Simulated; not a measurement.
# MgSnNi2, a composed functional +U: a self-consistent calculation at fixed positions

Program: an electronic-structure code (development build), plane waves with its own PAW datasets. The cell is a slab in vacuum. It was generated, and needn't be a real material.

## Input

Lengths are in Å, energies in eV and positions fractional. Keys for the starting density, mixing and convergence are left out.

```yaml
crystal:
  lattice:
    - [6.043719, 0.0, 0.0]
    - [-0.015092, -4.322312, 0.0]
    - [0.0, 0.0, 17.3342288]
  atoms:
    - { symbol: Mg, position: [0.694232, 0.278897, 0.50964072] }
    - { symbol: Sn, position: [0.233597, 0.235128, 0.50130391] }
    - { symbol: Ni, position: [0.48885, 0.773608, 0.49532794] }
    - { symbol: Ni, position: [0.074432, 0.706659, 0.49035928] }
kpoints:
  mp_grid: { grid: [3, 4, 1], shift: [0.5, 0.0, 0.0] }
magnetization:
  spin_polarized: false
scf:
  occupations: { method: fermi_dirac, width: 0.101 }
  lower_state_search: "off"
hamiltonian:
  pseudopotentials: { kind: paw }
  xc: { exchange: r2scan, correlation: pbesol }
  hubbard:
    projectors: all-electron-ortho-atomic
    sites: [{ species: Ni, l: d, u_eff: 6.68 }]
efield:
  axis: 3
  dipole_correction: true
basis:
  ecutwfc: 500
```

## Result

- Free energy: -19666.6337 eV per cell, -4916.6584 eV per atom (its zero depends on the PAW datasets)
- Energy extrapolated to zero smearing: -19666.6216 eV per cell
- Valence electrons: 60
- k-points at the start of the run: 7
- Spin: not polarised

Electrons near each atom are the smooth valence density's integral over a sphere (radii in Å: Mg 1.40, Sn 1.40, Ni 1.38). The spheres may overlap, only waves up to 11 Å⁻¹ are summed, and the values aren't ionic charges.

| Atom | Electrons |
|---|---|
| Mg 1 | 8.85 |
| Sn 2 | 12.37 |
| Ni 3 | 17.60 |
| Ni 4 | 17.71 |

Eigenvalues of the Hubbard occupation matrices (for one spin):

- Ni 3 3d: 0.90 0.92 0.93 0.96 0.98
- Ni 4 3d: 0.87 0.90 0.93 0.96 0.98

Long-wave Fourier components of the smooth valence density, as its integral over the cell times exp(-iG·r), in electrons:

| h k l | d, Å | Re | Im |
|---|---|---|---|
| 0 0 1 | 17.334 | -59.2 | -0.91 |
| 0 0 2 | 8.667 | 56.9 | 1.79 |
| 1 0 0 | 6.044 | -3.59 | -12.4 |
| 0 0 3 | 5.778 | -53.4 | -2.58 |
| 1 0 1 | 5.707 | 2.71 | 11.6 |
| 1 0 -1 | 5.707 | 4.44 | 12.7 |
| 1 0 2 | 4.957 | -1.85 | -10.5 |
| 1 0 -2 | 4.957 | -5.24 | -12.7 |
| 0 0 4 | 4.334 | 49.3 | 3.26 |
| 0 1 0 | 4.322 | -2.41 | 12.6 |
| 0 1 1 | 4.194 | 4.25 | -12.4 |
| 0 1 -1 | 4.194 | 0.53 | -12.6 |
| 1 0 3 | 4.176 | 1.06 | 9.16 |
| 1 0 -3 | 4.176 | 5.94 | 12.4 |

This state isn't known to be the ground state.
